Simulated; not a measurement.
# LaBi2Si2, a composed functional: a self-consistent calculation at fixed positions

Program: an electronic-structure code (development build), plane waves with its own PAW datasets. The cell is a known structure type with other elements put in, at an estimated volume, with no exact symmetry. It was generated, and needn't be a real material.

## Input

Lengths are in Å, energies in eV and positions fractional. Keys for the starting density, mixing and convergence are left out.

```yaml
crystal:
  lattice:
    - [-0.13113353, 4.7280369, 0.01393736]
    - [4.78791135, -0.13113353, 0.02272144]
    - [2.3021901, 2.28238108, -5.72102094]
  atoms:
    - { symbol: La, position: [0.993449, 0.01339, 0.995271] }
    - { symbol: Bi, position: [0.782838, 0.190566, 0.531072] }
    - { symbol: Bi, position: [0.240336, 0.745845, 0.502328] }
    - { symbol: Si, position: [0.406788, 0.38555, 0.184942] }
    - { symbol: Si, position: [0.636316, 0.627552, 0.734393] }
kpoints:
  mp_grid: { grid: [4, 4, 3], shift: [0.5, 0.0, 0.0] }
magnetization:
  spin_polarized: false
scf:
  occupations: { method: fermi_dirac }
  lower_state_search: "off"
hamiltonian:
  pseudopotentials: { kind: paw }
  xc: { exchange: rpw86, correlation: lda }
basis:
  ecutwfc: 420
```

## Result

- Free energy: -32853.8795 eV per cell, -6570.7759 eV per atom (its zero depends on the PAW datasets)
- Energy extrapolated to zero smearing: -32853.8236 eV per cell
- Valence electrons: 49
- k-points at the start of the run: 24
- Spin: not polarised

Electrons near each atom are the smooth valence density's integral over a sphere (radii in Å: La 1.40, Bi 1.40, Si 1.40). The spheres may overlap, only waves up to 11 Å⁻¹ are summed, and the values aren't ionic charges.

| Atom | Electrons |
|---|---|
| La 1 | 8.20 |
| Bi 2 | 13.07 |
| Bi 3 | 13.02 |
| Si 4 | 3.20 |
| Si 5 | 3.50 |

Long-wave Fourier components of the smooth valence density, as its integral over the cell times exp(-iG·r), in electrons:

| h k l | d, Å | Re | Im |
|---|---|---|---|
| 0 0 1 | 5.739 | -15.5 | 3.03 |
| 0 1 0 | 4.429 | 6.81 | 0.27 |
| 0 1 1 | 4.400 | 1.08 | -1.29 |
| 1 0 0 | 4.377 | 5.92 | 0.53 |
| 1 0 1 | 4.358 | -1.80 | 0.93 |
| 1 -1 0 | 3.457 | -8.62 | 5.03 |
| 1 1 1 | 3.271 | -9.96 | -0.23 |
| 0 1 -1 | 3.002 | 1.26 | -2.12 |
| 1 0 -1 | 2.982 | 4.39 | -0.52 |
| 0 1 2 | 2.974 | 4.73 | 0.40 |
| 1 -1 1 | 2.964 | 17.5 | -4.62 |
| 1 0 2 | 2.964 | 9.52 | -0.53 |
| 1 -1 -1 | 2.958 | 19.4 | -2.36 |
| 0 0 2 | 2.869 | 16.5 | -3.86 |

This state isn't known to be the ground state.
